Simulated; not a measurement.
# Sm3NIn, PBE: a self-consistent calculation at fixed positions

Program: an electronic-structure code (development build), plane waves with its own PAW datasets. The cell is strained, with displaced atoms. It was generated, and needn't be a real material.

## Input

Lengths are in Å, energies in eV and positions fractional. Keys for the starting density, mixing and convergence are left out.

```yaml
crystal:
  lattice:
    - [4.816958, 0.013869, -0.045943]
    - [0.013869, 4.813221, -0.05042]
    - [-0.045943, -0.05042, 4.780751]
  atoms:
    - { symbol: Sm, position: [0.525994, 0.507244, 0.977681] }
    - { symbol: Sm, position: [0.970601, 0.529809, 0.486286] }
    - { symbol: Sm, position: [0.521207, 0.0038, 0.463335] }
    - { symbol: "N", position: [0.547656, 0.49946, 0.514773] }
    - { symbol: In, position: [0.946716, 0.984571, 0.981202] }
kpoints:
  mp_grid: { grid: [4, 4, 4], shift: [0.5, 0.5, 0.5] }
magnetization:
  spin_polarized: false
scf:
  occupations: { method: fermi_dirac }
  lower_state_search: "off"
hamiltonian:
  pseudopotentials: { kind: paw }
  xc: pbe
basis:
  ecutwfc: 420
```

## Result

- Free energy: -30705.7061 eV per cell, -6141.1412 eV per atom (its zero depends on the PAW datasets)
- Energy extrapolated to zero smearing: -30704.7011 eV per cell
- Valence electrons: 66
- k-points at the start of the run: 32
- Spin: not polarised

Electrons near each atom are the smooth valence density's integral over a sphere (radii in Å: Sm 1.40, N 1.02, In 1.40). The spheres may overlap, only waves up to 11 Å⁻¹ are summed, and the values aren't ionic charges.

| Atom | Electrons |
|---|---|
| Sm 1 | 13.92 |
| Sm 2 | 14.04 |
| Sm 3 | 13.87 |
| N 4 | 4.98 |
| In 5 | 11.62 |

Long-wave Fourier components of the smooth valence density, as the integral over the cell of the density times exp(-iG·r), in electrons:

| h k l | d, Å | Re | Im |
|---|---|---|---|
| 1 0 0 | 4.816 | -6.51 | 10.6 |
| 0 1 0 | 4.812 | -6.05 | 3.54 |
| 0 0 1 | 4.779 | -6.00 | -0.48 |
| 0 1 -1 | 3.427 | 2.63 | 1.81 |
| 1 0 -1 | 3.425 | 2.06 | -0.50 |
| 1 1 0 | 3.414 | 1.47 | 1.91 |
| 1 -1 0 | 3.395 | 2.78 | -2.78 |
| 1 0 1 | 3.361 | 1.70 | 0.74 |
| 0 1 1 | 3.356 | 2.51 | -2.40 |
| 1 1 -1 | 2.816 | 26.7 | -3.68 |
| 1 -1 1 | 2.769 | 26.6 | 8.37 |
| 1 -1 -1 | 2.766 | 26.6 | -0.92 |
| 1 1 1 | 2.741 | 26.5 | 5.55 |
| 2 0 0 | 2.408 | 26.2 | 0.55 |

This state isn't known to be the ground state. Spin polarisation was switched off, and a magnetic state may lie much lower.
